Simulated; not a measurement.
# YO6Ba2Zr, r2SCAN: a self-consistent calculation at fixed positions

Program: an electronic-structure code (development build), plane waves with its own PAW datasets. The cell is a known structure type with other elements put in, at an estimated volume. It was generated, and needn't be a real material.

## Input

Lengths are in Å, energies in eV and positions fractional. Keys for the starting density, mixing and convergence are left out.

```yaml
crystal:
  lattice:
    - [0.0, 4.176476, 4.176476]
    - [4.176476, 0.0, 4.176476]
    - [4.176476, 4.176476, 0.0]
  atoms:
    - { symbol: "Y", position: [0.0, 0.0, 0.0] }
    - { symbol: O, position: [0.7335, 0.2665, 0.2665] }
    - { symbol: O, position: [0.2665, 0.7335, 0.2665] }
    - { symbol: O, position: [0.2665, 0.7335, 0.7335] }
    - { symbol: O, position: [0.7335, 0.2665, 0.7335] }
    - { symbol: O, position: [0.2665, 0.2665, 0.7335] }
    - { symbol: O, position: [0.7335, 0.7335, 0.2665] }
    - { symbol: Ba, position: [0.25, 0.25, 0.25] }
    - { symbol: Ba, position: [0.75, 0.75, 0.75] }
    - { symbol: Zr, position: [0.5, 0.5, 0.5] }
kpoints:
  mp_grid: { grid: [4, 4, 4], shift: [0.0, 0.0, 0.0] }
magnetization:
  spin_polarized: false
scf:
  occupations: { method: gaussian, width: 0.0912 }
  lower_state_search: "off"
hamiltonian:
  pseudopotentials: { kind: paw }
  xc: r2scan
basis:
  ecutwfc: 500
```

## Result

- Free energy: -23410.8503 eV per cell, -2341.0850 eV per atom (its zero depends on the PAW datasets)
- Energy extrapolated to zero smearing: -23410.8298 eV per cell
- Valence electrons: 79
- k-points at the start of the run: 8
- Spin: not polarised

Electrons near each atom are the smooth valence density's integral over a sphere (radii in Å: Y 1.40, O 0.95, Ba 1.40, Zr 1.40). The spheres may overlap, only waves up to 11 Å⁻¹ are summed, and the values aren't ionic charges.

| Atom | Electrons |
|---|---|
| Y 1 | 9.20 |
| O 2 | 5.77 |
| O 3 | 5.77 |
| O 4 | 5.77 |
| O 5 | 5.77 |
| O 6 | 5.77 |
| O 7 | 5.77 |
| Ba 8 | 7.37 |
| Ba 9 | 7.37 |
| Zr 10 | 11.43 |

Long-wave Fourier components of the smooth valence density, as its integral over the cell times exp(-iG·r), in electrons:

| h k l | d, Å | Re | Im |
|---|---|---|---|
| 0 0 1 | 4.823 | -4.28 | 0.00 |
| 0 1 0 | 4.823 | -4.28 | 0.00 |
| 1 0 0 | 4.823 | -4.28 | 0.00 |
| 1 1 1 | 4.823 | -4.28 | 0.00 |
| 0 1 1 | 4.176 | 15.0 | 0.00 |
| 1 0 1 | 4.176 | 15.0 | 0.00 |
| 1 1 0 | 4.176 | 15.0 | 0.00 |
| 0 1 -1 | 2.953 | 8.97 | 0.00 |
| 1 0 -1 | 2.953 | 8.97 | 0.00 |
| 1 1 2 | 2.953 | 8.97 | 0.00 |
| 1 2 1 | 2.953 | 8.97 | 0.00 |
| 1 -1 0 | 2.953 | 8.97 | 0.00 |
| 2 1 1 | 2.953 | 8.97 | 0.00 |
| 0 1 2 | 2.518 | 0.31 | 0.00 |

This state isn't known to be the ground state.
